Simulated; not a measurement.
# YH2, PBE0: a self-consistent calculation at fixed positions

Program: an electronic-structure code (development build), plane waves with its own PAW datasets. The cell matches entry 9009050 of the Crystallography Open Database, at 1.009 times its volume per atom.

## Input

Lengths are in Å, energies in eV and positions fractional. Keys for the starting density, mixing and convergence are left out.

```yaml
crystal:
  lattice:
    - [0.0, 2.607308, 2.607308]
    - [2.607308, 0.0, 2.607308]
    - [2.607308, 2.607308, 0.0]
  atoms:
    - { symbol: "Y", position: [0.0, 0.0, 0.0] }
    - { symbol: H, position: [0.25, 0.25, 0.25] }
    - { symbol: H, position: [0.75, 0.75, 0.75] }
kpoints:
  mp_grid: { grid: [4, 4, 4], shift: [0, 0, 0] }
magnetization:
  spin_polarized: false
scf:
  occupations: { method: cold, width: 0.0141 }
hamiltonian:
  pseudopotentials: { kind: paw }
  xc: pbe0
basis:
  ecutwfc: 420
```

## Result

The hybrid ran on the mesh above. Its free energy and density were then corrected to a 6×6×6 mesh, by adding the change that a PBE run showed between the two meshes.

- Free energy: -3884.9922 eV per cell, -1294.9974 eV per atom (its zero depends on the PAW datasets)
- Valence electrons: 13
- k-points at the start of the run: 8
- Spin: not polarised

Electrons near each atom are the smooth valence density's integral over a sphere (radii in Å: Y 1.40, H 0.66). The spheres may overlap, only waves up to 11 Å⁻¹ are summed, and the values aren't ionic charges.

| Atom | Electrons |
|---|---|
| Y 1 | 8.85 |
| H 2 | 0.69 |
| H 3 | 0.69 |

Long-wave Fourier components of the smooth valence density, as its integral over the cell times exp(-iG·r), in electrons:

| h k l | d, Å | Re | Im |
|---|---|---|---|
| 0 0 1 | 3.011 | 5.19 | 0.00 |
| 0 1 0 | 3.011 | 5.19 | 0.00 |
| 1 0 0 | 3.011 | 5.19 | 0.00 |
| 1 1 1 | 3.011 | 5.19 | 0.00 |
| 0 1 1 | 2.607 | 3.08 | 0.00 |
| 1 0 1 | 2.607 | 3.08 | 0.00 |
| 1 1 0 | 2.607 | 3.08 | 0.00 |
| 0 1 -1 | 1.844 | 3.25 | 0.00 |
| 1 0 -1 | 1.844 | 3.25 | 0.00 |
| 1 1 2 | 1.844 | 3.25 | 0.00 |
| 1 2 1 | 1.844 | 3.25 | 0.00 |
| 1 -1 0 | 1.844 | 3.25 | 0.00 |
| 2 1 1 | 1.844 | 3.25 | 0.00 |
| 0 1 2 | 1.572 | 1.50 | 0.00 |

This state isn't known to be the ground state.
